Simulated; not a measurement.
# Li2PbSiS4, a composed functional: a self-consistent calculation at fixed positions

Program: an electronic-structure code (development build), plane waves with its own PAW datasets. The cell is strained, with displaced atoms. It was generated, and needn't be a real material.

## Input

Lengths are in Å, energies in eV and positions fractional. Keys for the starting density, mixing and convergence are left out.

```yaml
crystal:
  lattice:
    - [-3.328913, 3.300023, 3.945448]
    - [3.285428, -3.28249, 3.894462]
    - [3.321071, 3.274648, -3.930798]
  atoms:
    - { symbol: Li, position: [0.753218, 0.253219, 0.508498] }
    - { symbol: Li, position: [0.241847, 0.752187, 0.498577] }
    - { symbol: Pb, position: [0.509107, 0.499872, 0.001782] }
    - { symbol: Si, position: [0.998531, 0.999843, 0.999049] }
    - { symbol: S, position: [0.339538, 0.3439, 0.378656] }
    - { symbol: S, position: [0.650353, 0.02954, 0.002704] }
    - { symbol: S, position: [0.970754, 0.969401, 0.618172] }
    - { symbol: S, position: [0.033328, 0.65773, 0.992641] }
kpoints:
  mp_grid: { grid: [4, 4, 4], shift: [0.5, 0.5, 0.5] }
magnetization:
  spin_polarized: false
scf:
  occupations: { method: fermi_dirac, width: 0.0188 }
  lower_state_search: "off"
hamiltonian:
  pseudopotentials: { kind: paw }
  xc: { exchange: { pbe: 0.42, rpbe: 0.58 }, correlation: lyp }
basis:
  ecutwfc: 420
```

## Result

- Free energy: -16577.2698 eV per cell, -2072.1587 eV per atom (its zero depends on the PAW datasets)
- Energy extrapolated to zero smearing: -16577.2698 eV per cell
- Valence electrons: 48
- k-points at the start of the run: 32
- Spin: not polarised

Electrons near each atom are the smooth valence density's integral over a sphere (radii in Å: Li 1.40, Pb 1.40, Si 1.40, S 1.32). The spheres may overlap, only waves up to 11 Å⁻¹ are summed, and the values aren't ionic charges.

| Atom | Electrons |
|---|---|
| Li 1 | 2.73 |
| Li 2 | 2.72 |
| Pb 3 | 11.76 |
| Si 4 | 4.00 |
| S 5 | 5.44 |
| S 6 | 5.41 |
| S 7 | 5.42 |
| S 8 | 5.47 |

Long-wave Fourier components of the smooth valence density, as its integral over the cell times exp(-iG·r), in electrons:

| h k l | d, Å | Re | Im |
|---|---|---|---|
| 1 0 -1 | 5.079 | -4.94 | 0.46 |
| 1 0 0 | 5.049 | -4.25 | 0.35 |
| 0 1 -1 | 5.027 | -4.48 | 0.35 |
| 0 1 0 | 5.024 | -4.37 | 0.05 |
| 1 -1 0 | 4.665 | 10.4 | -0.71 |
| 0 0 1 | 4.655 | 10.3 | 0.06 |
| 1 1 -1 | 3.920 | 0.92 | -0.48 |
| 1 -1 -1 | 3.303 | 3.98 | -0.16 |
| 1 -1 1 | 3.287 | 4.42 | -0.74 |
| 2 0 -1 | 3.018 | 11.8 | -9.42 |
| 1 1 -2 | 3.005 | 11.9 | 8.75 |
| 1 1 0 | 2.991 | 11.4 | 7.96 |
| 0 2 -1 | 2.985 | 11.3 | -8.19 |
| 2 -1 -1 | 2.775 | -7.40 | -4.09 |

This state isn't known to be the ground state.
